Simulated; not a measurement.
# Zr6Al2Fe, PBE: a self-consistent calculation at fixed positions

Program: an electronic-structure code (development build), plane waves with its own PAW datasets. The cell is strained, with displaced atoms. It was generated, and needn't be a real material.

## Input

Lengths are in Å, energies in eV and positions fractional. Keys for the starting density, mixing and convergence are left out.

```yaml
crystal:
  lattice:
    - [7.678924, 0.007766, -0.052656]
    - [-3.832737, 6.699303, 0.000465]
    - [-0.022339, -0.012669, 3.289429]
  atoms:
    - { symbol: Zr, position: [0.26014, 0.987653, 0.496576] }
    - { symbol: Zr, position: [0.751628, 0.77221, 0.466938] }
    - { symbol: Zr, position: [0.976783, 0.253151, 0.542306] }
    - { symbol: Al, position: [0.340167, 0.68014, 0.503001] }
    - { symbol: Al, position: [0.680426, 0.351837, 0.474832] }
    - { symbol: Fe, position: [0.993777, 0.971603, 0.003429] }
    - { symbol: Zr, position: [0.617393, 0.996803, 0.015091] }
    - { symbol: Zr, position: [0.394442, 0.382066, 0.997294] }
    - { symbol: Zr, position: [0.001437, 0.604853, 0.965616] }
kpoints:
  mp_grid: { grid: [3, 3, 6], shift: [0.5, 0.5, 0.0] }
magnetization:
  spin_polarized: false
scf:
  occupations: { method: fermi_dirac }
  lower_state_search: "off"
hamiltonian:
  pseudopotentials: { kind: paw }
  xc: pbe
basis:
  ecutwfc: 420
```

## Result

- Free energy: -30660.0092 eV per cell, -3406.6677 eV per atom (its zero depends on the PAW datasets)
- Energy extrapolated to zero smearing: -30659.8429 eV per cell
- Valence electrons: 94
- k-points at the start of the run: 28
- Spin: not polarised

Electrons near each atom are the smooth valence density's integral over a sphere (radii in Å: Zr 1.40, Al 1.40, Fe 1.40). The spheres may overlap, only waves up to 11 Å⁻¹ are summed, and the values aren't ionic charges.

| Atom | Electrons |
|---|---|
| Zr 1 | 10.25 |
| Zr 2 | 10.43 |
| Zr 3 | 10.20 |
| Al 4 | 2.35 |
| Al 5 | 2.38 |
| Fe 6 | 16.26 |
| Zr 7 | 10.24 |
| Zr 8 | 10.03 |
| Zr 9 | 10.18 |

Long-wave Fourier components of the smooth valence density, as its integral over the cell times exp(-iG·r), in electrons:

| h k l | d, Å | Re | Im |
|---|---|---|---|
| 0 1 0 | 6.703 | 18.4 | 3.15 |
| 1 0 0 | 6.668 | 16.9 | 2.75 |
| 1 -1 0 | 6.657 | 14.1 | -0.82 |
| 1 1 0 | 3.865 | -1.97 | 5.67 |
| 1 -2 0 | 3.859 | -1.11 | -1.64 |
| 2 -1 0 | 3.839 | -7.35 | -1.38 |
| 0 2 0 | 3.352 | 13.1 | 8.10 |
| 2 0 0 | 3.334 | 13.3 | 3.69 |
| 2 -2 0 | 3.329 | 13.4 | -3.32 |
| 0 0 1 | 3.289 | 10.5 | 0.73 |
| 1 0 -1 | 2.968 | 2.14 | -2.90 |
| 0 1 -1 | 2.962 | 0.33 | 3.30 |
| 1 -1 -1 | 2.958 | 5.44 | 0.13 |
| 0 1 1 | 2.944 | 4.33 | -0.95 |

This state isn't known to be the ground state.
